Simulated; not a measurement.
# Br8Rb2Ag2, a composed functional: a self-consistent calculation at fixed positions

Program: an electronic-structure code (development build), plane waves with its own PAW datasets. The cell is a known structure type with other elements put in, at an estimated volume, with no exact symmetry. It was generated, and needn't be a real material.

## Input

Lengths are in Å, energies in eV and positions fractional. Keys for the starting density, mixing and convergence are left out.

```yaml
crystal:
  lattice:
    - [-0.02049938, 5.97591269, 0.03743257]
    - [1.39107324, -2.95388271, 6.10242335]
    - [9.78338789, -0.03389926, 0.05100782]
  atoms:
    - { symbol: Br, position: [0.316766, 0.029048, 0.124396] }
    - { symbol: Br, position: [0.791107, 0.93579, 0.359514] }
    - { symbol: Br, position: [0.71909, 0.960362, 0.857013] }
    - { symbol: Br, position: [0.202088, 0.016747, 0.656485] }
    - { symbol: Rb, position: [0.686816, 0.47822, 0.758902] }
    - { symbol: Rb, position: [0.305888, 0.525734, 0.253145] }
    - { symbol: Br, position: [0.170497, 0.394099, 0.921025] }
    - { symbol: Br, position: [0.282562, 0.629094, 0.581873] }
    - { symbol: Br, position: [0.807747, 0.624775, 0.058802] }
    - { symbol: Br, position: [0.678295, 0.369888, 0.421611] }
    - { symbol: Ag, position: [0.006054, 0.016364, 0.995501] }
    - { symbol: Ag, position: [0.527858, 0.015921, 0.50102] }
kpoints:
  mp_grid: { grid: [4, 3, 2], shift: [0.5, 0.0, 0.0] }
magnetization:
  spin_polarized: false
scf:
  occupations: { method: fermi_dirac, width: 0.016 }
  lower_state_search: "off"
hamiltonian:
  pseudopotentials: { kind: paw }
  xc:
    exchange: { pbe: { weight: 1.0, kappa: 0.871, mu: 0.1944 } }
    correlation: { pbe: { weight: 1.0, beta: 0.0891 } }
basis:
  ecutwfc: 420
```

## Result

- Free energy: -43750.1290 eV per cell, -3645.8441 eV per atom (its zero depends on the PAW datasets)
- Energy extrapolated to zero smearing: -43750.1290 eV per cell
- Valence electrons: 112
- k-points at the start of the run: 12
- Spin: not polarised

Electrons near each atom are the smooth valence density's integral over a sphere (radii in Å: Br 1.40, Rb 1.40, Ag 1.40). The spheres may overlap, only waves up to 11 Å⁻¹ are summed, and the values aren't ionic charges.

| Atom | Electrons |
|---|---|
| Br 1 | 6.27 |
| Br 2 | 6.09 |
| Br 3 | 6.39 |
| Br 4 | 6.04 |
| Rb 5 | 7.47 |
| Rb 6 | 7.47 |
| Br 7 | 6.18 |
| Br 8 | 6.13 |
| Br 9 | 6.14 |
| Br 10 | 6.32 |
| Ag 11 | 18.77 |
| Ag 12 | 18.44 |

Long-wave Fourier components of the smooth valence density, as its integral over the cell times exp(-iG·r), in electrons:

| h k l | d, Å | Re | Im |
|---|---|---|---|
| 0 0 1 | 9.532 | 1.56 | 2.36 |
| 0 1 0 | 6.114 | 25.1 | -0.78 |
| 0 1 1 | 5.770 | 1.50 | 0.45 |
| 1 0 0 | 5.396 | -3.94 | 2.37 |
| 1 -1 0 | 5.342 | 5.54 | 1.60 |
| 1 0 1 | 4.890 | 31.5 | -0.70 |
| 1 -1 -1 | 4.888 | 31.0 | -0.54 |
| 0 0 2 | 4.766 | 26.7 | 2.50 |
| 0 1 -1 | 4.689 | -1.67 | -1.03 |
| 1 0 -1 | 4.523 | 36.1 | -4.64 |
| 1 -1 1 | 4.461 | 37.1 | -0.09 |
| 0 1 2 | 4.252 | 36.6 | -4.07 |
| 1 -1 -2 | 3.762 | 9.93 | -2.57 |
| 1 0 2 | 3.745 | -11.7 | 4.01 |

This state isn't known to be the ground state.
